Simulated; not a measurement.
# Na6In2, r2SCAN: a self-consistent calculation at fixed positions

Program: an electronic-structure code (development build), plane waves with its own PAW datasets. The cell is a known structure type with other elements put in, at an estimated volume. It was generated, and needn't be a real material.

## Input

Lengths are in Å, energies in eV and positions fractional. Keys for the starting density, mixing and convergence are left out.

```yaml
crystal:
  lattice:
    - [1.652914, -5.171468, 0.0]
    - [0.0, 2.849885, -4.621075]
    - [7.26353, 5.171468, 0.0]
  atoms:
    - { symbol: Na, position: [0.8333, 0.75, 0.75] }
    - { symbol: Na, position: [0.25, 0.3333, 0.75] }
    - { symbol: Na, position: [0.6667, 0.1667, 0.75] }
    - { symbol: Na, position: [0.1667, 0.25, 0.25] }
    - { symbol: Na, position: [0.75, 0.6667, 0.25] }
    - { symbol: Na, position: [0.3333, 0.8333, 0.25] }
    - { symbol: In, position: [0.0, 0.0, 0.0] }
    - { symbol: In, position: [0.5, 0.5, 0.5] }
kpoints:
  mp_grid: { grid: [4, 4, 2], shift: [0.0, 0.0, 0.0] }
magnetization:
  spin_polarized: false
scf:
  occupations: { method: fermi_dirac }
  lower_state_search: "off"
hamiltonian:
  pseudopotentials: { kind: paw }
  xc: r2scan
basis:
  ecutwfc: 500
```

## Result

- Free energy: -20149.4264 eV per cell, -2518.6783 eV per atom (its zero depends on the PAW datasets)
- Energy extrapolated to zero smearing: -20149.3423 eV per cell
- Valence electrons: 80
- k-points at the start of the run: 14
- Spin: not polarised

Electrons near each atom are the smooth valence density's integral over a sphere (radii in Å: Na 1.40, In 1.40). The spheres may overlap, only waves up to 11 Å⁻¹ are summed, and the values aren't ionic charges.

| Atom | Electrons |
|---|---|
| Na 1 | 8.50 |
| Na 2 | 8.50 |
| Na 3 | 8.51 |
| Na 4 | 8.50 |
| Na 5 | 8.50 |
| Na 6 | 8.51 |
| In 7 | 11.65 |
| In 8 | 11.65 |

Long-wave Fourier components of the smooth valence density, as its integral over the cell times exp(-iG·r), in electrons:

| h k l | d, Å | Re | Im |
|---|---|---|---|
| 0 1 1 | 4.402 | 30.9 | 0.00 |
| 1 0 -1 | 4.402 | 30.9 | 0.00 |
| 1 -1 0 | 4.402 | 30.8 | 0.00 |
| 0 0 2 | 4.174 | -25.1 | 0.00 |
| 0 1 -1 | 3.760 | 7.47 | 0.00 |
| 1 -1 -2 | 3.760 | 7.49 | 0.00 |
| 1 0 1 | 3.760 | 7.47 | 0.00 |
| 1 1 0 | 2.715 | -1.79 | 0.00 |
| 1 -2 -1 | 2.715 | -1.78 | 0.00 |
| 2 -1 -1 | 2.715 | -1.78 | 0.00 |
| 0 1 3 | 2.606 | 3.46 | 0.00 |
| 1 0 -3 | 2.606 | 3.46 | 0.00 |
| 1 -1 2 | 2.606 | 3.44 | 0.00 |
| 1 1 1 | 2.582 | -23.1 | 0.00 |

This state isn't known to be the ground state.
